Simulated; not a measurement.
# Ge4Cl12Rb4, a composed functional: a self-consistent calculation at fixed positions

Program: an electronic-structure code (development build), plane waves with its own PAW datasets. The cell is disordered. It was generated, and needn't be a real material.

## Input

Lengths are in Å, energies in eV and positions fractional. Keys for the starting density, mixing and convergence are left out.

```yaml
crystal:
  lattice:
    - [8.686678, 0.304177, 0.26846]
    - [0.3712, 8.051267, -0.621071]
    - [-1.78198, 1.232058, 9.456769]
  atoms:
    - { symbol: Ge, position: [0.516152, 0.867242, 0.041209] }
    - { symbol: Ge, position: [0.150451, 0.545681, 0.825037] }
    - { symbol: Ge, position: [0.437586, 0.91616, 0.378354] }
    - { symbol: Ge, position: [0.188719, 0.562168, 0.394881] }
    - { symbol: Cl, position: [0.861487, 0.225002, 0.103621] }
    - { symbol: Cl, position: [0.189976, 0.179475, 0.355859] }
    - { symbol: Cl, position: [0.437648, 0.315283, 0.505562] }
    - { symbol: Cl, position: [0.69972, 0.02106, 0.250522] }
    - { symbol: Cl, position: [0.932131, 0.682057, 0.992447] }
    - { symbol: Cl, position: [0.460203, 0.514677, 0.263757] }
    - { symbol: Cl, position: [0.035656, 0.88003, 0.214488] }
    - { symbol: Cl, position: [0.415325, 0.199273, 0.185527] }
    - { symbol: Cl, position: [0.697361, 0.557621, 0.111996] }
    - { symbol: Cl, position: [0.761637, 0.97698, 0.900339] }
    - { symbol: Cl, position: [0.244256, 0.704262, 0.078024] }
    - { symbol: Cl, position: [0.113553, 0.414972, 0.133702] }
    - { symbol: Rb, position: [0.147916, 0.099865, 0.894542] }
    - { symbol: Rb, position: [0.924429, 0.838405, 0.559136] }
    - { symbol: Rb, position: [0.829536, 0.354552, 0.446186] }
    - { symbol: Rb, position: [0.513846, 0.662386, 0.711378] }
kpoints:
  mp_grid: { grid: [2, 3, 2], shift: [0.5, 0.5, 0.0] }
magnetization:
  spin_polarized: false
scf:
  occupations: { method: fermi_dirac }
  lower_state_search: "off"
hamiltonian:
  pseudopotentials: { kind: paw }
  xc: { exchange: { b88: 0.33, slater: 0.67 }, correlation: lda }
basis:
  ecutwfc: 420
```

## Result

- Free energy: -42669.7394 eV per cell, -2133.4870 eV per atom (its zero depends on the PAW datasets)
- Energy extrapolated to zero smearing: -42669.4600 eV per cell
- Valence electrons: 176
- k-points at the start of the run: 6
- Spin: not polarised

Electrons near each atom are the smooth valence density's integral over a sphere (radii in Å: Ge 1.40, Cl 1.28, Rb 1.40). The spheres may overlap, only waves up to 11 Å⁻¹ are summed, and the values aren't ionic charges.

| Atom | Electrons |
|---|---|
| Ge 1 | 12.25 |
| Ge 2 | 12.38 |
| Ge 3 | 12.25 |
| Ge 4 | 12.29 |
| Cl 5 | 6.05 |
| Cl 6 | 6.11 |
| Cl 7 | 6.13 |
| Cl 8 | 6.08 |
| Cl 9 | 6.04 |
| Cl 10 | 6.08 |
| Cl 11 | 6.07 |
| Cl 12 | 6.09 |
| Cl 13 | 6.05 |
| Cl 14 | 6.10 |
| Cl 15 | 6.10 |
| Cl 16 | 6.04 |
| Rb 17 | 7.43 |
| Rb 18 | 7.43 |
| Rb 19 | 7.43 |
| Rb 20 | 7.44 |

Long-wave Fourier components of the smooth valence density, as its integral over the cell times exp(-iG·r), in electrons:

| h k l | d, Å | Re | Im |
|---|---|---|---|
| 0 0 1 | 9.579 | 13.5 | -38.8 |
| 1 0 0 | 8.567 | -2.52 | -20.8 |
| 0 1 0 | 8.046 | -4.70 | 19.0 |
| 1 0 -1 | 6.934 | 11.3 | -4.78 |
| 0 1 1 | 6.337 | -2.19 | 3.30 |
| 1 1 0 | 6.134 | -12.6 | 12.7 |
| 0 1 -1 | 5.999 | 15.7 | 18.3 |
| 1 0 1 | 5.950 | 2.34 | 19.8 |
| 1 -1 0 | 5.629 | -16.5 | 25.3 |
| 1 1 -1 | 5.330 | -2.99 | -8.56 |
| 1 -1 -1 | 5.179 | -0.98 | -0.93 |
| 1 1 1 | 5.015 | -11.9 | -4.86 |
| 0 0 2 | 4.789 | 8.76 | 14.7 |
| 1 -1 1 | 4.582 | -4.93 | 20.8 |

This state isn't known to be the ground state.
